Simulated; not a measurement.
# B2YLu3, a composed functional: a self-consistent calculation at fixed positions

Program: an electronic-structure code (development build), plane waves with its own PAW datasets. The cell is a known structure type with other elements put in, at an estimated volume. It was generated, and needn't be a real material.

## Input

Lengths are in Å, energies in eV and positions fractional. Keys for the starting density, mixing and convergence are left out.

```yaml
crystal:
  lattice:
    - [3.070781, 5.312812, 0.0]
    - [3.070781, -5.312812, 0.0]
    - [0.023234, 0.0, -3.503731]
  atoms:
    - { symbol: B, position: [0.332, 0.668, 0.0] }
    - { symbol: B, position: [0.668, 0.332, 0.0] }
    - { symbol: "Y", position: [0.0, 0.0, 0.0] }
    - { symbol: Lu, position: [0.5, 0.0, 0.5] }
    - { symbol: Lu, position: [0.0, 0.5, 0.5] }
    - { symbol: Lu, position: [0.5, 0.5, 0.5] }
kpoints:
  mp_grid: { grid: [4, 4, 5], shift: [0.0, 0.0, 0.5] }
magnetization:
  spin_polarized: false
scf:
  occupations: { method: cold, width: 0.1641 }
  lower_state_search: "off"
hamiltonian:
  pseudopotentials: { kind: paw }
  xc: { exchange: { slater: 0.12, pbe: 0.88 }, correlation: pbe }
basis:
  ecutwfc: 420
```

## Result

- Free energy: -48221.3122 eV per cell, -8036.8854 eV per atom (its zero depends on the PAW datasets)
- Energy extrapolated to zero smearing: -48221.3141 eV per cell
- Valence electrons: 92
- k-points at the start of the run: 27
- Spin: not polarised

Electrons near each atom are the smooth valence density's integral over a sphere (radii in Å: B 1.15, Y 1.40, Lu 1.40). The spheres may overlap, only waves up to 11 Å⁻¹ are summed, and the values aren't ionic charges.

| Atom | Electrons |
|---|---|
| B 1 | 2.75 |
| B 2 | 2.75 |
| Y 3 | 8.82 |
| Lu 4 | 23.20 |
| Lu 5 | 23.20 |
| Lu 6 | 23.18 |

Long-wave Fourier components of the smooth valence density, as its integral over the cell times exp(-iG·r), in electrons:

| h k l | d, Å | Re | Im |
|---|---|---|---|
| 0 1 0 | 5.317 | -15.9 | 0.00 |
| 1 0 0 | 5.317 | -15.9 | 0.00 |
| 1 -1 0 | 5.313 | -16.0 | 0.00 |
| 0 0 1 | 3.504 | -46.4 | 0.00 |
| 1 1 0 | 3.071 | -8.91 | 0.00 |
| 1 -2 0 | 3.068 | -8.90 | 0.00 |
| 2 -1 0 | 3.068 | -8.90 | 0.00 |
| 0 1 1 | 2.933 | 20.7 | 0.00 |
| 1 0 1 | 2.933 | 20.7 | 0.00 |
| 1 -1 1 | 2.925 | 20.6 | 0.00 |
| 1 -1 -1 | 2.925 | 20.6 | 0.00 |
| 0 1 -1 | 2.918 | 20.7 | 0.00 |
| 1 0 -1 | 2.918 | 20.7 | 0.00 |
| 0 2 0 | 2.659 | 51.0 | 0.00 |

This state isn't known to be the ground state.
